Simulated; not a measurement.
# KAuZr2F11, PBEsol: a self-consistent calculation at fixed positions

Program: an electronic-structure code (development build), plane waves with its own PAW datasets. The cell is a slab in vacuum. It was generated, and needn't be a real material.

## Input

Lengths are in Å, energies in eV and positions fractional. Keys for the starting density, mixing and convergence are left out.

```yaml
crystal:
  lattice:
    - [7.959115, 0.0, 0.0]
    - [2.16884, -5.630397, 0.0]
    - [0.0, 0.0, 21.75637585]
  atoms:
    - { symbol: K, position: [0.079141, 0.088762, 0.4749255] }
    - { symbol: Au, position: [0.569069, 0.093601, 0.47682936] }
    - { symbol: Zr, position: [0.940128, 0.701692, 0.60930993] }
    - { symbol: Zr, position: [0.410435, 0.68908, 0.6049661] }
    - { symbol: F, position: [0.674344, 0.688679, 0.60924311] }
    - { symbol: F, position: [0.144944, 0.818453, 0.56248443] }
    - { symbol: F, position: [0.023428, 0.34784, 0.39069007] }
    - { symbol: F, position: [0.477665, 0.37905, 0.54050823] }
    - { symbol: F, position: [0.680167, 0.794073, 0.40980104] }
    - { symbol: F, position: [0.023801, 0.408877, 0.54759152] }
    - { symbol: F, position: [0.127378, 0.764219, 0.40409888] }
    - { symbol: F, position: [0.811177, 0.941361, 0.53388951] }
    - { symbol: F, position: [0.421713, 0.910147, 0.52825338] }
    - { symbol: F, position: [0.353196, 0.230351, 0.41727815] }
    - { symbol: F, position: [0.729736, 0.261638, 0.42808271] }
kpoints:
  mp_grid: { grid: [3, 3, 1], shift: [0.0, 0.0, 0.0] }
magnetization:
  spin_polarized: false
scf:
  occupations: { method: fermi_dirac, width: 0.0187 }
  lower_state_search: "off"
hamiltonian:
  pseudopotentials: { kind: paw }
  xc: pbesol
efield:
  axis: 3
  dipole_correction: true
basis:
  ecutwfc: 420
```

## Result

- Free energy: -31574.4845 eV per cell, -2104.9656 eV per atom (its zero depends on the PAW datasets)
- Energy extrapolated to zero smearing: -31574.4607 eV per cell
- Valence electrons: 129
- k-points at the start of the run: 5
- Spin: not polarised

Electrons near each atom are the smooth valence density's integral over a sphere (radii in Å: K 1.40, Au 1.40, Zr 1.40, F 0.96). The spheres may overlap, only waves up to 11 Å⁻¹ are summed, and the values aren't ionic charges.

| Atom | Electrons |
|---|---|
| K 1 | 7.94 |
| Au 2 | 17.58 |
| Zr 3 | 9.79 |
| Zr 4 | 9.79 |
| F 5 | 6.72 |
| F 6 | 6.67 |
| F 7 | 6.37 |
| F 8 | 6.63 |
| F 9 | 6.44 |
| F 10 | 6.61 |
| F 11 | 6.41 |
| F 12 | 6.64 |
| F 13 | 6.65 |
| F 14 | 6.50 |
| F 15 | 6.49 |

Long-wave Fourier components of the smooth valence density, as its integral over the cell times exp(-iG·r), in electrons:

| h k l | d, Å | Re | Im |
|---|---|---|---|
| 0 0 1 | 21.756 | -114 | 5.08 |
| 0 0 2 | 10.878 | 75.4 | -6.54 |
| 1 0 0 | 7.427 | -6.37 | 4.86 |
| 0 0 3 | 7.252 | -29.4 | 4.16 |
| 1 0 1 | 7.029 | 7.42 | -6.08 |
| 1 0 -1 | 7.029 | 7.72 | -2.86 |
| 1 0 2 | 6.134 | -11.1 | 4.89 |
| 1 0 -2 | 6.134 | -9.60 | 1.87 |
| 0 1 0 | 5.630 | 13.8 | 8.94 |
| 1 1 0 | 5.549 | -10.9 | 11.0 |
| 0 1 1 | 5.451 | -35.7 | -10.9 |
| 0 1 -1 | 5.451 | 4.15 | 2.72 |
| 0 0 4 | 5.439 | -7.64 | -0.87 |
| 1 1 1 | 5.377 | 11.1 | -7.76 |

This state isn't known to be the ground state.
